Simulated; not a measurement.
# Rh2Mg2F8, r2SCAN: a self-consistent calculation at fixed positions

Program: an electronic-structure code (development build), plane waves with its own PAW datasets. The cell is a known structure type with other elements put in, at an estimated volume. It was generated, and needn't be a real material.

## Input

Lengths are in Å, energies in eV and positions fractional. Keys for the starting density, mixing and convergence are left out.

```yaml
crystal:
  lattice:
    - [3.717715, 0.0, 0.0]
    - [1.858857, -6.536214, 0.0]
    - [0.0, 0.0, -5.244383]
  atoms:
    - { symbol: Rh, position: [0.85167, 0.29666, 0.4638] }
    - { symbol: Rh, position: [0.14833, 0.70334, 0.9638] }
    - { symbol: Mg, position: [0.41428, 0.17144, 0.0] }
    - { symbol: Mg, position: [0.58572, 0.82856, 0.5] }
    - { symbol: F, position: [0.3044, 0.3912, 0.1947] }
    - { symbol: F, position: [0.6956, 0.6088, 0.6947] }
    - { symbol: F, position: [0.3346, 0.3308, 0.7347] }
    - { symbol: F, position: [0.6654, 0.6692, 0.2347] }
    - { symbol: F, position: [0.475, 0.05, 0.3105] }
    - { symbol: F, position: [0.525, 0.95, 0.8105] }
    - { symbol: F, position: [0.9212, 0.1576, 0.0079] }
    - { symbol: F, position: [0.0788, 0.8424, 0.5079] }
kpoints:
  mp_grid: { grid: [5, 3, 4], shift: [0.0, 0.5, 0.5] }
magnetization:
  spin_polarized: false
scf:
  occupations: { method: fermi_dirac, width: 0.0694 }
  lower_state_search: "off"
hamiltonian:
  pseudopotentials: { kind: paw }
  xc: r2scan
basis:
  ecutwfc: 500
```

## Result

- Free energy: -23161.5863 eV per cell, -1930.1322 eV per atom (its zero depends on the PAW datasets)
- Energy extrapolated to zero smearing: -23161.5188 eV per cell
- Valence electrons: 110
- k-points at the start of the run: 16
- Spin: not polarised

Electrons near each atom are the smooth valence density's integral over a sphere (radii in Å: Rh 1.40, Mg 1.40, F 0.96). The spheres may overlap, only waves up to 11 Å⁻¹ are summed, and the values aren't ionic charges.

| Atom | Electrons |
|---|---|
| Rh 1 | 15.40 |
| Rh 2 | 15.40 |
| Mg 3 | 12.29 |
| Mg 4 | 12.29 |
| F 5 | 6.73 |
| F 6 | 6.73 |
| F 7 | 6.75 |
| F 8 | 6.75 |
| F 9 | 6.87 |
| F 10 | 6.87 |
| F 11 | 6.82 |
| F 12 | 6.82 |

Long-wave Fourier components of the smooth valence density, as its integral over the cell times exp(-iG·r), in electrons:

| h k l | d, Å | Re | Im |
|---|---|---|---|
| 0 1 0 | 6.536 | 3.18 | 0.00 |
| 0 1 1 | 4.090 | -6.16 | -0.85 |
| 0 1 -1 | 4.090 | 6.16 | -0.85 |
| 1 1 0 | 3.576 | -10.1 | 0.00 |
| 1 0 0 | 3.576 | -10.1 | 0.00 |
| 0 2 0 | 3.268 | -25.7 | 0.00 |
| 1 0 1 | 2.954 | 2.19 | -20.3 |
| 1 0 -1 | 2.954 | -2.19 | -20.3 |
| 1 1 1 | 2.954 | -2.19 | 20.3 |
| 1 1 -1 | 2.954 | 2.19 | 20.3 |
| 1 2 0 | 2.828 | -7.38 | 0.00 |
| 1 -1 0 | 2.828 | -7.38 | 0.00 |
| 0 2 1 | 2.774 | -3.01 | -27.0 |
| 0 2 -1 | 2.774 | 3.01 | -27.0 |

This state isn't known to be the ground state.
